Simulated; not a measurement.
# NC2OH, a composed functional: a self-consistent calculation at fixed positions

Program: an electronic-structure code (development build), plane waves with its own PAW datasets. The system is an isolated atom, molecule or cluster in a periodic box.

## Input

Lengths are in Å, energies in eV and positions fractional. Keys for the starting density, mixing and convergence are left out.

```yaml
crystal:
  lattice:
    - [14.640298, 0.0, 0.0]
    - [0.0, 11.715284, 0.0]
    - [0.0, 0.0, 11.106805]
  atoms:
    - { symbol: "N", position: [0.601776268, 0.494924612, 0.469116457] }
    - { symbol: C, position: [0.52322207, 0.51476282, 0.488514403] }
    - { symbol: C, position: [0.438997412, 0.538205916, 0.521928826] }
    - { symbol: O, position: [0.35589338, 0.555248911, 0.529619722] }
    - { symbol: H, position: [0.64410662, 0.444751089, 0.530883543] }
kpoints:
  mp_grid: { grid: [1, 1, 1], shift: [0, 0, 0] }
magnetization:
  spin_polarized: false
scf:
  occupations: { method: fermi_dirac }
hamiltonian:
  pseudopotentials: { kind: paw }
  xc:
    exchange: pbe
    correlation: pbe
    exx: [{ coeff: 0.174, omega: 0.526 }, { coeff: 0.088 }]
basis:
  ecutwfc: 420
```

## Result

- Free energy: -1464.0579 eV per cell, -292.8116 eV per atom (its zero depends on the PAW datasets)
- Valence electrons: 20
- k-points at the start of the run: 1
- Spin: not polarised

Electrons near each atom are the smooth valence density's integral over a sphere (radii in Å: N 1.02, C 1.06, O 0.95, H 0.66). The spheres may overlap, only waves up to 11 Å⁻¹ are summed, and the values aren't ionic charges.

| Atom | Electrons |
|---|---|
| N 1 | 5.42 |
| C 2 | 5.03 |
| C 3 | 4.92 |
| O 4 | 5.83 |
| H 5 | 0.81 |

Long-wave Fourier components of the smooth valence density, as its integral over the cell times exp(-iG·r), in electrons:

| h k l | d, Å | Re | Im |
|---|---|---|---|
| 1 0 0 | 14.640 | -15.6 | -1.97 |
| 0 1 0 | 11.715 | -18.8 | 2.88 |
| 0 0 1 | 11.107 | -19.0 | 0.48 |
| 1 1 0 | 9.147 | 16.9 | -0.45 |
| 1 -1 0 | 9.147 | 12.6 | 3.73 |
| 1 0 1 | 8.849 | 16.4 | 1.73 |
| 1 0 -1 | 8.849 | 13.2 | 2.07 |
| 0 1 1 | 8.060 | 17.5 | -3.14 |
| 0 1 -1 | 8.060 | 18.3 | -2.35 |
| 2 0 0 | 7.320 | 5.69 | 1.65 |
| 1 1 1 | 7.061 | -17.3 | 0.87 |
| 1 1 -1 | 7.061 | -14.8 | -0.06 |
| 1 -1 1 | 7.061 | -13.7 | -3.81 |
| 1 -1 -1 | 7.061 | -10.2 | -3.36 |

This state isn't known to be the ground state.
